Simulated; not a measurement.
# BiSr2O4, PBE: a self-consistent calculation at fixed positions

Program: an electronic-structure code (development build), plane waves with its own PAW datasets. The cell is a known structure type with other elements put in, then strained and with its atoms displaced. It was generated, and needn't be a real material.

## Input

Lengths are in Å, energies in eV and positions fractional. Keys for the starting density, mixing and convergence are left out.

```yaml
crystal:
  lattice:
    - [0.066167, 4.055514, -0.07195]
    - [4.187519, 0.066167, 0.051023]
    - [2.044873, 2.17643, -6.45692]
  atoms:
    - { symbol: Bi, position: [0.008351, 0.017454, 0.00037] }
    - { symbol: Sr, position: [0.368007, 0.347967, 0.289257] }
    - { symbol: Sr, position: [0.643428, 0.660287, 0.712054] }
    - { symbol: O, position: [0.992798, 0.477242, 0.008013] }
    - { symbol: O, position: [0.485497, 0.008488, 0.998651] }
    - { symbol: O, position: [0.147879, 0.17651, 0.689728] }
    - { symbol: O, position: [0.860688, 0.857008, 0.331431] }
kpoints:
  mp_grid: { grid: [5, 5, 3], shift: [0.5, 0.5, 0.0] }
magnetization:
  spin_polarized: false
scf:
  occupations: { method: fermi_dirac, width: 0.0138 }
  lower_state_search: "off"
hamiltonian:
  pseudopotentials: { kind: paw }
  xc: pbe
basis:
  ecutwfc: 420
```

## Result

- Free energy: -21757.0541 eV per cell, -3108.1506 eV per atom (its zero depends on the PAW datasets)
- Energy extrapolated to zero smearing: -21757.0538 eV per cell
- Valence electrons: 59
- k-points at the start of the run: 38
- Spin: not polarised

Electrons near each atom are the smooth valence density's integral over a sphere (radii in Å: Bi 1.40, Sr 1.40, O 0.95). The spheres may overlap, only waves up to 11 Å⁻¹ are summed, and the values aren't ionic charges.

| Atom | Electrons |
|---|---|
| Bi 1 | 13.68 |
| Sr 2 | 8.03 |
| Sr 3 | 8.04 |
| O 4 | 5.79 |
| O 5 | 5.82 |
| O 6 | 5.68 |
| O 7 | 5.63 |

Long-wave Fourier components of the smooth valence density, as its integral over the cell times exp(-iG·r), in electrons:

| h k l | d, Å | Re | Im |
|---|---|---|---|
| 0 0 1 | 6.442 | 15.2 | 0.06 |
| 0 1 0 | 4.011 | 8.81 | -2.50 |
| 0 1 1 | 3.950 | 7.15 | -2.51 |
| 1 0 1 | 3.906 | 7.41 | -1.23 |
| 1 0 0 | 3.826 | 8.45 | -0.59 |
| 0 0 2 | 3.221 | 2.99 | 0.42 |
| 0 1 -1 | 3.037 | 7.63 | -1.80 |
| 1 0 2 | 3.002 | 7.43 | -0.10 |
| 1 1 1 | 2.960 | 16.7 | -4.44 |
| 0 1 2 | 2.959 | 6.93 | 0.65 |
| 1 0 -1 | 2.895 | 6.79 | -0.87 |
| 1 -1 0 | 2.865 | 16.2 | 0.82 |
| 1 1 2 | 2.698 | -7.57 | -0.42 |
| 1 1 0 | 2.681 | -6.47 | -1.52 |

This state isn't known to be the ground state.
